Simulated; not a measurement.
# Mo2O6La2, PBE +U: a self-consistent calculation at fixed positions

Program: an electronic-structure code (development build), plane waves with its own PAW datasets. The cell is a known structure type with other elements put in, then strained and with its atoms displaced. It was generated, and needn't be a real material.

## Input

Lengths are in Å, energies in eV and positions fractional. Keys for the starting density, mixing and convergence are left out.

```yaml
crystal:
  lattice:
    - [2.86567, 1.758181, 4.578525]
    - [-2.787336, 1.755274, 4.530906]
    - [0.03665, -3.293925, 4.475978]
  atoms:
    - { symbol: Mo, position: [0.973661, 0.99878, 0.034836] }
    - { symbol: Mo, position: [0.541048, 0.453066, 0.483117] }
    - { symbol: O, position: [0.754672, 0.726806, 0.218512] }
    - { symbol: O, position: [0.240315, 0.726573, 0.69868] }
    - { symbol: O, position: [0.700956, 0.295868, 0.757343] }
    - { symbol: O, position: [0.252688, 0.222696, 0.749318] }
    - { symbol: O, position: [0.786657, 0.199071, 0.282111] }
    - { symbol: O, position: [0.24604, 0.72922, 0.248238] }
    - { symbol: La, position: [0.32625, 0.226837, 0.21094] }
    - { symbol: La, position: [0.785745, 0.6802, 0.803759] }
kpoints:
  mp_grid: { grid: [4, 4, 4], shift: [0.0, 0.0, 0.0] }
magnetization:
  spin_polarized: false
scf:
  occupations: { method: tetrahedron }
  lower_state_search: "off"
hamiltonian:
  pseudopotentials: { kind: paw }
  xc: pbe
  hubbard:
    projectors: all-electron-ortho-atomic
    sites: [{ species: Mo, l: d, u_eff: 3.29 }]
basis:
  ecutwfc: 420
```

## Result

- Free energy: -25815.5248 eV per cell, -2581.5525 eV per atom (its zero depends on the PAW datasets)
- Valence electrons: 86
- k-points at the start of the run: 36
- Spin: not polarised

Electrons near each atom are the smooth valence density's integral over a sphere (radii in Å: Mo 1.40, O 0.95, La 1.40). The spheres may overlap, only waves up to 11 Å⁻¹ are summed, and the values aren't ionic charges.

| Atom | Electrons |
|---|---|
| Mo 1 | 13.59 |
| Mo 2 | 13.99 |
| O 3 | 5.78 |
| O 4 | 5.71 |
| O 5 | 5.86 |
| O 6 | 5.69 |
| O 7 | 5.98 |
| O 8 | 5.73 |
| La 9 | 8.22 |
| La 10 | 8.26 |

Eigenvalues of the Hubbard occupation matrices (for one spin):

- Mo 1 4d: 0.28 0.30 0.41 0.65 0.76
- Mo 2 4d: 0.31 0.35 0.38 0.48 0.74

Long-wave Fourier components of the smooth valence density, as its integral over the cell times exp(-iG·r), in electrons:

| h k l | d, Å | Re | Im |
|---|---|---|---|
| 0 0 1 | 4.684 | 2.47 | -3.60 |
| 1 0 0 | 4.683 | -1.30 | 4.54 |
| 0 1 0 | 4.636 | -2.63 | -3.04 |
| 1 1 1 | 4.526 | -3.13 | -2.74 |
| 1 1 0 | 4.114 | 18.2 | 3.88 |
| 1 0 1 | 3.988 | 18.1 | 1.81 |
| 0 1 1 | 3.935 | 17.2 | -2.43 |
| 1 0 -1 | 2.893 | 11.5 | 2.04 |
| 0 1 -1 | 2.891 | 11.8 | 6.79 |
| 2 1 1 | 2.837 | 11.7 | -6.11 |
| 1 -1 0 | 2.826 | 11.7 | -7.99 |
| 1 2 1 | 2.797 | 13.3 | -2.96 |
| 1 1 2 | 2.777 | 13.0 | -0.78 |
| 1 1 -1 | 2.496 | -6.27 | 2.69 |

This state isn't known to be the ground state.
